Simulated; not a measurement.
# Sr2Ni2O4, PBE with spin-orbit coupling: a self-consistent calculation at fixed positions

Program: an electronic-structure code (development build), plane waves with its own PAW datasets. The cell is strained, with displaced atoms. It was generated, and needn't be a real material.

## Input

Lengths are in Å, energies in eV and positions fractional. Keys for the starting density, mixing and convergence are left out.

```yaml
crystal:
  lattice:
    - [3.594714, -0.03249, -0.001624]
    - [1.871583, -8.256831, 0.091082]
    - [0.001776, 0.043976, -3.903129]
  atoms:
    - { symbol: Sr, position: [0.350951, 0.344574, 0.774399] }
    - { symbol: Sr, position: [0.587211, 0.669089, 0.246289] }
    - { symbol: Ni, position: [0.077699, 0.876381, 0.722219], spin: 2, spin_axis: [0.00045, 0.01127, -0.99994] }
    - { symbol: Ni, position: [0.902883, 0.133642, 0.242416], spin: -2, spin_axis: [0.00045, 0.01127, -0.99994] }
    - { symbol: O, position: [0.963498, 0.110937, 0.695885] }
    - { symbol: O, position: [0.066653, 0.903689, 0.245697] }
    - { symbol: O, position: [0.160978, 0.646485, 0.768464] }
    - { symbol: O, position: [0.851137, 0.355096, 0.23358] }
kpoints:
  mp_grid: { grid: [5, 3, 5], shift: [0.0, 0.5, 0.0] }
magnetization:
  noncollinear: true
  spin_orbit: true
scf:
  occupations: { method: gaussian, width: 0.0152 }
hamiltonian:
  pseudopotentials: { kind: paw_fr }
  xc: pbe
basis:
  ecutwfc: 420
```

## Result

- Free energy: -21043.0661 eV per cell, -2630.3833 eV per atom (its zero depends on the PAW datasets)
- Energy extrapolated to zero smearing: -21043.0658 eV per cell
- Valence electrons: 80
- k-points at the start of the run: 75
- Spin: spinor wavefunctions
- Total spin moment of the cell: about (-0.6, -0.3, 0.3) μB

Electrons near each atom are the smooth valence density's integral over a sphere (radii in Å: Sr 1.40, Ni 1.38, O 0.95). The spheres may overlap, only waves up to 11 Å⁻¹ are summed, and the values aren't ionic charges. The spin moments are the program's own, under a smooth weight round each atom that overlaps its neighbours', so an atom can show some of a neighbour's spin and they needn't add up to the total.

| Atom | Electrons | Spin moment (x, y, z), μB |
|---|---|---|
| Sr 1 | 8.13 | 0.00, 0.00, 0.00 |
| Sr 2 | 8.13 | 0.00, 0.00, 0.00 |
| Ni 3 | 18.10 | -0.23, -0.05, 0.11 |
| Ni 4 | 18.37 | -0.23, -0.21, 0.15 |
| O 5 | 5.67 | -0.06, -0.04, 0.03 |
| O 6 | 5.66 | -0.09, -0.04, 0.05 |
| O 7 | 5.65 | -0.01, 0.00, 0.01 |
| O 8 | 5.66 | -0.02, -0.02, 0.01 |

Long-wave Fourier components of the smooth valence density, as its integral over the cell times exp(-iG·r), in electrons:

| h k l | d, Å | Re | Im |
|---|---|---|---|
| 0 1 0 | 8.238 | 16.7 | -0.74 |
| 0 2 0 | 4.119 | -7.09 | 0.35 |
| 0 0 1 | 3.902 | -1.26 | -0.54 |
| 0 1 -1 | 3.558 | 9.79 | -1.40 |
| 1 1 0 | 3.525 | 38.0 | -0.93 |
| 1 0 0 | 3.499 | 31.1 | -1.18 |
| 0 1 1 | 3.497 | -17.1 | -1.98 |
| 1 2 0 | 3.033 | 18.1 | 0.45 |
| 1 -1 0 | 2.983 | 10.2 | 2.65 |
| 0 2 -1 | 2.865 | 16.5 | -2.36 |
| 0 2 1 | 2.802 | -18.0 | 0.53 |
| 0 3 0 | 2.746 | -6.44 | 1.10 |
| 1 1 -1 | 2.620 | 16.7 | 2.10 |
| 1 0 1 | 2.613 | 19.8 | 1.99 |

This state isn't known to be the ground state.
